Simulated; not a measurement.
# GeRbI3, r2SCAN: a self-consistent calculation at fixed positions

Program: an electronic-structure code (development build), plane waves with its own PAW datasets. The cell matches entry 1535399 of the Crystallography Open Database, at 0.996 times its volume per atom.

## Input

Lengths are in Å, energies in eV and positions fractional. Keys for the starting density, mixing and convergence are left out.

```yaml
crystal:
  lattice:
    - [5.986649, 0.0, 0.0]
    - [0.0, 5.986649, 0.0]
    - [0.0, 0.0, 5.986649]
  atoms:
    - { symbol: Ge, position: [0.0, 0.0, 0.0] }
    - { symbol: Rb, position: [0.5, 0.5, 0.5] }
    - { symbol: I, position: [0.5, 0.0, 0.0] }
    - { symbol: I, position: [0.0, 0.5, 0.0] }
    - { symbol: I, position: [0.0, 0.0, 0.5] }
kpoints:
  mp_grid: { grid: [3, 3, 3], shift: [0.5, 0.5, 0.5] }
magnetization:
  spin_polarized: false
scf:
  occupations: { method: fermi_dirac }
  lower_state_search: "off"
hamiltonian:
  pseudopotentials: { kind: paw }
  xc: r2scan
basis:
  ecutwfc: 500
```

## Result

- Free energy: -30168.9807 eV per cell, -6033.7961 eV per atom (its zero depends on the PAW datasets)
- Energy extrapolated to zero smearing: -30168.9785 eV per cell
- Valence electrons: 74
- k-points at the start of the run: 4
- Spin: not polarised

Electrons near each atom are the smooth valence density's integral over a sphere (radii in Å: Ge 1.40, Rb 1.40, I 1.40). The spheres may overlap, only waves up to 11 Å⁻¹ are summed, and the values aren't ionic charges.

| Atom | Electrons |
|---|---|
| Ge 1 | 12.37 |
| Rb 2 | 7.37 |
| I 3 | 15.11 |
| I 4 | 15.11 |
| I 5 | 15.11 |

Long-wave Fourier components of the smooth valence density, as the integral over the cell of the density times exp(-iG·r), in electrons:

| h k l | d, Å | Re | Im |
|---|---|---|---|
| 0 0 1 | 5.987 | 20.0 | 0.00 |
| 0 1 0 | 5.987 | 20.0 | 0.00 |
| 1 0 0 | 5.987 | 20.0 | 0.00 |
| 0 1 1 | 4.233 | 3.98 | 0.00 |
| 0 1 -1 | 4.233 | 3.98 | 0.00 |
| 1 0 1 | 4.233 | 3.98 | 0.00 |
| 1 0 -1 | 4.233 | 3.98 | 0.00 |
| 1 1 0 | 4.233 | 3.98 | 0.00 |
| 1 -1 0 | 4.233 | 3.98 | 0.00 |
| 1 1 1 | 3.456 | -28.6 | 0.00 |
| 1 1 -1 | 3.456 | -28.6 | 0.00 |
| 1 -1 1 | 3.456 | -28.6 | 0.00 |
| 1 -1 -1 | 3.456 | -28.6 | 0.00 |
| 0 0 2 | 2.993 | 44.0 | 0.00 |

This state isn't known to be the ground state.
